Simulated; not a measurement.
# Si2IAg2, RPBE: a self-consistent calculation at fixed positions

Program: an electronic-structure code (development build), plane waves with its own PAW datasets. The cell is a crystal's, with a point defect. It was generated, and needn't be a real material.

## Input

Lengths are in Å, energies in eV and positions fractional. Keys for the starting density, mixing and convergence are left out.

```yaml
crystal:
  lattice:
    - [0.079197, 4.371029, 0.041884]
    - [4.421186, 0.079197, -0.061087]
    - [2.328511, 2.171414, -5.841828]
  atoms:
    - { symbol: Si, position: [0.366631, 0.36891, 0.260747] }
    - { symbol: Si, position: [0.648524, 0.656771, 0.72761] }
    - { symbol: I, position: [0.963844, 0.981848, 0.015606] }
    - { symbol: Ag, position: [0.770308, 0.238659, 0.487425] }
    - { symbol: Ag, position: [0.202203, 0.753187, 0.508768] }
kpoints:
  mp_grid: { grid: [5, 5, 3], shift: [0.5, 0.5, 0.0] }
magnetization:
  spin_polarized: false
scf:
  occupations: { method: fermi_dirac }
  lower_state_search: "off"
hamiltonian:
  pseudopotentials: { kind: paw }
  xc: rpbe
basis:
  ecutwfc: 420
```

## Result

- Free energy: -23993.8408 eV per cell, -4798.7682 eV per atom (its zero depends on the PAW datasets)
- Energy extrapolated to zero smearing: -23993.7868 eV per cell
- Valence electrons: 63
- k-points at the start of the run: 38
- Spin: not polarised

Electrons near each atom are the smooth valence density's integral over a sphere (radii in Å: Si 1.40, I 1.40, Ag 1.40). The spheres may overlap, only waves up to 11 Å⁻¹ are summed, and the values aren't ionic charges.

| Atom | Electrons |
|---|---|
| Si 1 | 3.02 |
| Si 2 | 3.13 |
| I 3 | 14.99 |
| Ag 4 | 18.19 |
| Ag 5 | 18.20 |

Long-wave Fourier components of the smooth valence density, as its integral over the cell times exp(-iG·r), in electrons:

| h k l | d, Å | Re | Im |
|---|---|---|---|
| 0 0 1 | 5.830 | -19.7 | -1.82 |
| 0 1 1 | 4.170 | 6.41 | 0.19 |
| 1 0 0 | 4.117 | 16.2 | 3.50 |
| 0 1 0 | 4.094 | 11.5 | 1.65 |
| 1 0 1 | 4.065 | 5.34 | 1.19 |
| 1 1 1 | 3.164 | -13.2 | -0.91 |
| 1 -1 0 | 3.051 | -12.3 | -0.28 |
| 0 1 2 | 2.959 | 15.9 | -0.62 |
| 1 0 -1 | 2.932 | 4.00 | 2.50 |
| 0 0 2 | 2.915 | 32.4 | -1.48 |
| 0 1 -1 | 2.879 | 11.5 | 1.89 |
| 1 0 2 | 2.876 | 13.0 | 0.54 |
| 1 1 2 | 2.788 | 32.9 | 4.64 |
| 1 1 0 | 2.774 | 31.7 | 5.85 |

This state isn't known to be the ground state.
